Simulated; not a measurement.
# H3Ti2Fe2, RPBE: a self-consistent calculation at fixed positions

Program: an electronic-structure code (development build), plane waves with its own PAW datasets. The cell is a crystal's, with a point defect. It was generated, and needn't be a real material.

## Input

Lengths are in Å, energies in eV and positions fractional. Keys for the starting density, mixing and convergence are left out.

```yaml
crystal:
  lattice:
    - [4.728773, 0.025312, -0.089611]
    - [-0.553972, 4.731757, -0.121367]
    - [-0.053961, -0.080486, 2.769977]
  atoms:
    - { symbol: H, position: [0.982333, 0.971991, 0.066525] }
    - { symbol: Ti, position: [0.308455, 0.239611, 0.478932] }
    - { symbol: Ti, position: [0.757676, 0.77634, 0.510918] }
    - { symbol: H, position: [0.489497, 0.965066, 0.95492] }
    - { symbol: H, position: [0.510252, 0.487397, 0.999054] }
    - { symbol: Fe, position: [0.19069, 0.731693, 0.058736] }
    - { symbol: Fe, position: [0.796603, 0.237149, 0.956784] }
kpoints:
  mp_grid: { grid: [4, 4, 6], shift: [0.0, 0.0, 0.5] }
magnetization:
  spin_polarized: false
scf:
  occupations: { method: fermi_dirac, width: 0.1049 }
  lower_state_search: "off"
hamiltonian:
  pseudopotentials: { kind: paw }
  xc: rpbe
basis:
  ecutwfc: 420
```

## Result

- Free energy: -14027.2143 eV per cell, -2003.8878 eV per atom (its zero depends on the PAW datasets)
- Energy extrapolated to zero smearing: -14027.1143 eV per cell
- Valence electrons: 59
- k-points at the start of the run: 48
- Spin: not polarised

Electrons near each atom are the smooth valence density's integral over a sphere (radii in Å: H 0.66, Ti 1.40, Fe 1.40). The spheres may overlap, only waves up to 11 Å⁻¹ are summed, and the values aren't ionic charges.

| Atom | Electrons |
|---|---|
| H 1 | 0.81 |
| Ti 2 | 11.06 |
| Ti 3 | 11.23 |
| H 4 | 0.71 |
| H 5 | 0.69 |
| Fe 6 | 16.10 |
| Fe 7 | 16.04 |

Long-wave Fourier components of the smooth valence density, as its integral over the cell times exp(-iG·r), in electrons:

| h k l | d, Å | Re | Im |
|---|---|---|---|
| 0 1 0 | 4.729 | 2.53 | 0.10 |
| 1 0 0 | 4.696 | 5.30 | 1.07 |
| 1 -1 0 | 3.537 | -7.42 | -1.18 |
| 1 1 0 | 3.159 | 7.99 | 7.06 |
| 0 0 1 | 2.765 | 8.82 | -1.51 |
| 0 1 -1 | 2.448 | -6.30 | -0.74 |
| 1 0 -1 | 2.431 | 14.5 | 0.76 |
| 0 2 0 | 2.364 | -28.9 | -2.10 |
| 2 0 0 | 2.348 | -23.7 | 3.38 |
| 1 0 1 | 2.338 | 0.36 | -0.47 |
| 0 1 1 | 2.330 | 3.73 | 0.40 |
| 1 -2 0 | 2.214 | -1.74 | 0.58 |
| 2 -1 0 | 2.204 | -14.8 | 1.89 |
| 1 -1 1 | 2.188 | -28.1 | 2.88 |

This state isn't known to be the ground state.
